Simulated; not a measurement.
# O3CoGd, PBE with spin-orbit coupling: a self-consistent calculation at fixed positions

Program: an electronic-structure code (development build), plane waves with its own PAW datasets. The cell is a known structure type with other elements put in, at an estimated volume. It was generated, and needn't be a real material.

## Input

Lengths are in Å, energies in eV and positions fractional. Keys for the starting density, mixing and convergence are left out.

```yaml
crystal:
  lattice:
    - [3.79827858, 0.0, 0.0]
    - [0.0, 3.79827858, 0.0]
    - [0.0, 0.0, 3.79827858]
  atoms:
    - { symbol: O, position: [0.5, 0.5, 0.0] }
    - { symbol: O, position: [0.0, 0.5, 0.5] }
    - { symbol: O, position: [0.5, 0.0, 0.5] }
    - { symbol: Co, position: [0.5, 0.5, 0.5], spin: 3, spin_axis: [1.0, 0.0, 0.0] }
    - { symbol: Gd, position: [0.0, 0.0, 0.0], spin: 7, spin_axis: [1.0, 0.0, 0.0] }
kpoints:
  mp_grid: { grid: [5, 5, 5], shift: [0.5, 0.5, 0.5] }
magnetization:
  noncollinear: true
  spin_orbit: true
scf:
  occupations: { method: fermi_dirac }
hamiltonian:
  pseudopotentials: { kind: paw_fr }
  xc: pbe
basis:
  ecutwfc: 420
```

## Result

- Free energy: -16173.9734 eV per cell, -3234.7947 eV per atom (its zero depends on the PAW datasets)
- Energy extrapolated to zero smearing: -16173.9179 eV per cell
- Valence electrons: 53
- k-points at the start of the run: 18
- Spin: spinor wavefunctions
- Total spin moment of the cell: about (8.6, 0.0, 0.0) μB

Electrons near each atom are the smooth valence density's integral over a sphere (radii in Å: O 0.95, Co 1.39, Gd 1.40). The spheres may overlap, only waves up to 11 Å⁻¹ are summed, and the values aren't ionic charges. The spin moments are the program's own, under a smooth weight round each atom that overlaps its neighbours', so an atom can show some of a neighbour's spin and they needn't add up to the total.

| Atom | Electrons | Spin moment (x, y, z), μB |
|---|---|---|
| O 1 | 5.69 | 0.23, 0.00, 0.00 |
| O 2 | 5.69 | 0.23, 0.00, 0.00 |
| O 3 | 5.69 | 0.23, 0.00, 0.00 |
| Co 4 | 17.98 | 1.50, 0.00, 0.00 |
| Gd 5 | 15.54 | 6.57, 0.00, 0.00 |

Long-wave Fourier components of the smooth valence density, as the integral over the cell of the density times exp(-iG·r), in electrons:

| h k l | d, Å | Re | Im |
|---|---|---|---|
| 0 0 1 | 3.798 | -6.48 | 0.00 |
| 0 1 0 | 3.798 | -6.48 | 0.00 |
| 1 0 0 | 3.798 | -6.48 | 0.00 |
| 0 1 1 | 2.686 | 16.9 | 0.00 |
| 0 1 -1 | 2.686 | 16.9 | 0.00 |
| 1 0 1 | 2.686 | 16.9 | 0.00 |
| 1 0 -1 | 2.686 | 16.9 | 0.00 |
| 1 1 0 | 2.686 | 16.9 | 0.00 |
| 1 -1 0 | 2.686 | 16.9 | 0.00 |
| 1 1 1 | 2.193 | 7.39 | 0.00 |
| 1 1 -1 | 2.193 | 7.39 | 0.00 |
| 1 -1 1 | 2.193 | 7.39 | 0.00 |
| 1 -1 -1 | 2.193 | 7.39 | 0.00 |
| 0 0 2 | 1.899 | 23.4 | 0.00 |

This state isn't known to be the ground state.
